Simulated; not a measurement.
# Cl2Zr2Al, a composed functional: a self-consistent calculation at fixed positions

Program: an electronic-structure code (development build), plane waves with its own PAW datasets. The cell is a known structure type with other elements put in, at an estimated volume. It was generated, and needn't be a real material.

## Input

Lengths are in Å, energies in eV and positions fractional. Keys for the starting density, mixing and convergence are left out.

```yaml
crystal:
  lattice:
    - [1.771304, 3.067985, 0.0]
    - [-1.771304, 3.067985, 0.0]
    - [0.0, 0.0, 8.904574]
  atoms:
    - { symbol: Cl, position: [0.3333, 0.3334, 0.8343] }
    - { symbol: Cl, position: [0.6667, 0.6666, 0.1657] }
    - { symbol: Zr, position: [0.3333, 0.3334, 0.35475] }
    - { symbol: Zr, position: [0.6667, 0.6666, 0.64525] }
    - { symbol: Al, position: [0.0, 0.0, 0.5] }
kpoints:
  mp_grid: { grid: [6, 6, 2], shift: [0.0, 0.0, 0.0] }
magnetization:
  spin_polarized: false
scf:
  occupations: { method: fermi_dirac }
  lower_state_search: "off"
hamiltonian:
  pseudopotentials: { kind: paw }
  xc: { exchange: pbe, correlation: lyp }
basis:
  ecutwfc: 420
```

## Result

- Free energy: -11066.4506 eV per cell, -2213.2901 eV per atom (its zero depends on the PAW datasets)
- Energy extrapolated to zero smearing: -11066.4221 eV per cell
- Valence electrons: 41
- k-points at the start of the run: 26
- Spin: not polarised

Electrons near each atom are the smooth valence density's integral over a sphere (radii in Å: Cl 1.28, Zr 1.40, Al 1.40). The spheres may overlap, only waves up to 11 Å⁻¹ are summed, and the values aren't ionic charges.

| Atom | Electrons |
|---|---|
| Cl 1 | 6.28 |
| Cl 2 | 6.28 |
| Zr 3 | 10.40 |
| Zr 4 | 10.40 |
| Al 5 | 3.40 |

Long-wave Fourier components of the smooth valence density, as its integral over the cell times exp(-iG·r), in electrons:

| h k l | d, Å | Re | Im |
|---|---|---|---|
| 0 0 1 | 8.905 | -9.41 | 0.00 |
| 0 0 2 | 4.452 | -7.39 | 0.00 |
| 0 1 0 | 3.068 | -9.02 | 0.00 |
| 1 0 0 | 3.068 | -9.01 | 0.00 |
| 1 1 0 | 3.068 | -9.01 | 0.00 |
| 0 0 3 | 2.968 | 3.27 | 0.00 |
| 0 1 1 | 2.901 | -1.49 | 0.00 |
| 0 1 -1 | 2.901 | 4.09 | 0.00 |
| 1 1 1 | 2.901 | 4.08 | 0.00 |
| 1 1 -1 | 2.901 | -1.49 | 0.00 |
| 1 0 1 | 2.901 | -1.49 | 0.00 |
| 1 0 -1 | 2.901 | 4.08 | 0.00 |
| 0 1 2 | 2.526 | 14.6 | 0.00 |
| 0 1 -2 | 2.526 | -9.21 | 0.00 |

This state isn't known to be the ground state.
